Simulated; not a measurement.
# P6V8, PBE: a self-consistent calculation at fixed positions

Program: an electronic-structure code (development build), plane waves with its own PAW datasets. The cell is a known structure type with other elements put in, then strained and with its atoms displaced. It was generated, and needn't be a real material.

## Input

Lengths are in Å, energies in eV and positions fractional. Keys for the starting density, mixing and convergence are left out.

```yaml
crystal:
  lattice:
    - [-0.020252, 3.216596, -0.029348]
    - [6.598044, -1.649262, 0.02377]
    - [1.605838, 0.068435, -8.613173]
  atoms:
    - { symbol: P, position: [0.122435, 0.156216, 0.739909] }
    - { symbol: P, position: [0.922964, 0.882692, 0.26495] }
    - { symbol: V, position: [0.033996, 0.999243, 0.006862] }
    - { symbol: P, position: [0.766403, 0.643486, 0.652526] }
    - { symbol: P, position: [0.168345, 0.377945, 0.343932] }
    - { symbol: V, position: [0.054245, 0.036928, 0.488722] }
    - { symbol: V, position: [0.455215, 0.893303, 0.728368] }
    - { symbol: V, position: [0.58655, 0.125287, 0.285021] }
    - { symbol: V, position: [0.185908, 0.453682, 0.829603] }
    - { symbol: V, position: [0.731013, 0.537561, 0.174742] }
    - { symbol: P, position: [0.311703, 0.714837, 0.991527] }
    - { symbol: P, position: [0.633446, 0.286074, 0.008556] }
    - { symbol: V, position: [0.723572, 0.320666, 0.550494] }
    - { symbol: V, position: [0.340829, 0.686497, 0.450679] }
kpoints:
  mp_grid: { grid: [6, 3, 2], shift: [0.0, 0.5, 0.5] }
magnetization:
  spin_polarized: false
scf:
  occupations: { method: fermi_dirac }
  lower_state_search: "off"
hamiltonian:
  pseudopotentials: { kind: paw }
  xc: pbe
basis:
  ecutwfc: 420
```

## Result

- Free energy: -27843.3838 eV per cell, -1988.8131 eV per atom (its zero depends on the PAW datasets)
- Energy extrapolated to zero smearing: -27843.1944 eV per cell
- Valence electrons: 134
- k-points at the start of the run: 18
- Spin: not polarised

Electrons near each atom are the smooth valence density's integral over a sphere (radii in Å: P 1.39, V 1.40). The spheres may overlap, only waves up to 11 Å⁻¹ are summed, and the values aren't ionic charges.

| Atom | Electrons |
|---|---|
| P 1 | 5.25 |
| P 2 | 5.28 |
| V 3 | 12.59 |
| P 4 | 5.15 |
| P 5 | 5.47 |
| V 6 | 12.90 |
| V 7 | 12.63 |
| V 8 | 13.00 |
| V 9 | 12.74 |
| V 10 | 12.68 |
| P 11 | 4.93 |
| P 12 | 4.97 |
| V 13 | 12.74 |
| V 14 | 12.59 |

Long-wave Fourier components of the smooth valence density, as its integral over the cell times exp(-iG·r), in electrons:

| h k l | d, Å | Re | Im |
|---|---|---|---|
| 0 0 1 | 8.614 | -13.0 | -1.33 |
| 0 1 0 | 6.477 | 6.45 | -4.35 |
| 0 1 1 | 5.700 | -6.02 | 2.09 |
| 0 1 -1 | 4.776 | -0.53 | 3.00 |
| 0 0 2 | 4.307 | 4.14 | 2.56 |
| 0 1 2 | 3.932 | 7.61 | 0.56 |
| 0 1 -2 | 3.319 | 5.36 | -2.25 |
| 0 2 0 | 3.239 | 17.4 | -2.53 |
| 0 2 1 | 3.232 | -6.41 | 4.03 |
| 1 -1 0 | 3.133 | -6.40 | 1.06 |
| 1 0 0 | 3.110 | -0.66 | -1.33 |
| 1 0 1 | 2.984 | 22.1 | 0.82 |
| 1 -1 -1 | 2.969 | 25.2 | 0.86 |
| 1 -1 1 | 2.920 | -3.38 | -7.24 |

This state isn't known to be the ground state.
